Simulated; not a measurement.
# Ni6Pb4As2, r2SCAN: a self-consistent calculation at fixed positions

Program: an electronic-structure code (development build), plane waves with its own PAW datasets. The cell is a known structure type with other elements put in, then strained and with its atoms displaced. It was generated, and needn't be a real material.

## Input

Lengths are in Å, energies in eV and positions fractional. Keys for the starting density, mixing and convergence are left out.

```yaml
crystal:
  lattice:
    - [5.610545, 3.540353, 0.050773]
    - [5.473125, -3.302867, 0.077286]
    - [-0.062728, 0.022444, -5.535358]
  atoms:
    - { symbol: Ni, position: [0.944926, 0.058465, 0.971049], spin: 2.0 }
    - { symbol: Ni, position: [0.05587, 0.95327, 0.47476], spin: 2.0 }
    - { symbol: Pb, position: [0.667561, 0.987269, 0.720846], spin: 0.0 }
    - { symbol: Pb, position: [0.344851, 0.994011, 0.198218], spin: 0.0 }
    - { symbol: Pb, position: [0.010558, 0.333007, 0.702], spin: 0.0 }
    - { symbol: Pb, position: [0.992865, 0.671441, 0.188653], spin: 0.0 }
    - { symbol: As, position: [0.29246, 0.70898, 0.792602], spin: 0.0 }
    - { symbol: As, position: [0.69195, 0.281909, 0.296154], spin: 0.0 }
    - { symbol: Ni, position: [0.426938, 0.331676, 0.98675], spin: 2.0 }
    - { symbol: Ni, position: [0.565065, 0.675584, 0.488552], spin: 2.0 }
    - { symbol: Ni, position: [0.662611, 0.567509, 0.016892], spin: 2.0 }
    - { symbol: Ni, position: [0.330388, 0.425312, 0.48766], spin: 2.0 }
kpoints:
  mp_grid: { grid: [3, 3, 3], shift: [0.5, 0.5, 0.5] }
magnetization:
  spin_polarized: true
scf:
  occupations: { method: methfessel_paxton, width: 0.0187 }
hamiltonian:
  pseudopotentials: { kind: paw }
  xc: r2scan
basis:
  ecutwfc: 500
```

## Result

- Free energy: -92484.3047 eV per cell, -7707.0254 eV per atom (its zero depends on the PAW datasets)
- Energy extrapolated to zero smearing: -92484.3048 eV per cell
- Valence electrons: 194
- k-points at the start of the run: 14
- Spin: collinear
- Total spin moment of the cell: about 0.3 μB

Electrons near each atom are the smooth valence density's integral over a sphere (radii in Å: Ni 1.38, Pb 1.40, As 1.40). The spheres may overlap, only waves up to 11 Å⁻¹ are summed, and the values aren't ionic charges. The spin moments are the program's own, from other spheres that don't overlap.

| Atom | Electrons | Spin moment, μB |
|---|---|---|
| Ni 1 | 17.83 | 0.03 |
| Ni 2 | 17.78 | 0.03 |
| Pb 3 | 12.19 | 0.01 |
| Pb 4 | 12.19 | 0.00 |
| Pb 5 | 12.17 | 0.01 |
| Pb 6 | 12.16 | 0.00 |
| As 7 | 14.29 | 0.01 |
| As 8 | 14.31 | 0.01 |
| Ni 9 | 17.74 | 0.04 |
| Ni 10 | 17.68 | 0.05 |
| Ni 11 | 17.67 | 0.04 |
| Ni 12 | 17.65 | 0.08 |

Long-wave Fourier components of the smooth valence density, as its integral over the cell times exp(-iG·r), in electrons:

| h k l | d, Å | Re | Im |
|---|---|---|---|
| 1 0 0 | 5.930 | -13.0 | -1.38 |
| 0 1 0 | 5.713 | -8.39 | -0.15 |
| 1 1 0 | 5.537 | 38.9 | 0.88 |
| 0 0 1 | 5.534 | 2.04 | -1.66 |
| 1 0 -1 | 4.056 | -6.27 | 10.6 |
| 1 0 1 | 4.036 | 6.33 | 17.3 |
| 0 1 -1 | 4.014 | 2.33 | -13.6 |
| 1 1 -1 | 3.960 | 1.34 | 2.17 |
| 0 1 1 | 3.938 | -3.12 | -9.62 |
| 1 1 1 | 3.870 | -1.07 | 0.84 |
| 1 -1 0 | 3.419 | 34.9 | 2.31 |
| 2 1 0 | 3.307 | 35.7 | 0.15 |
| 1 2 0 | 3.193 | 41.2 | -2.60 |
| 2 0 0 | 2.965 | 17.2 | -1.19 |

This state isn't known to be the ground state.
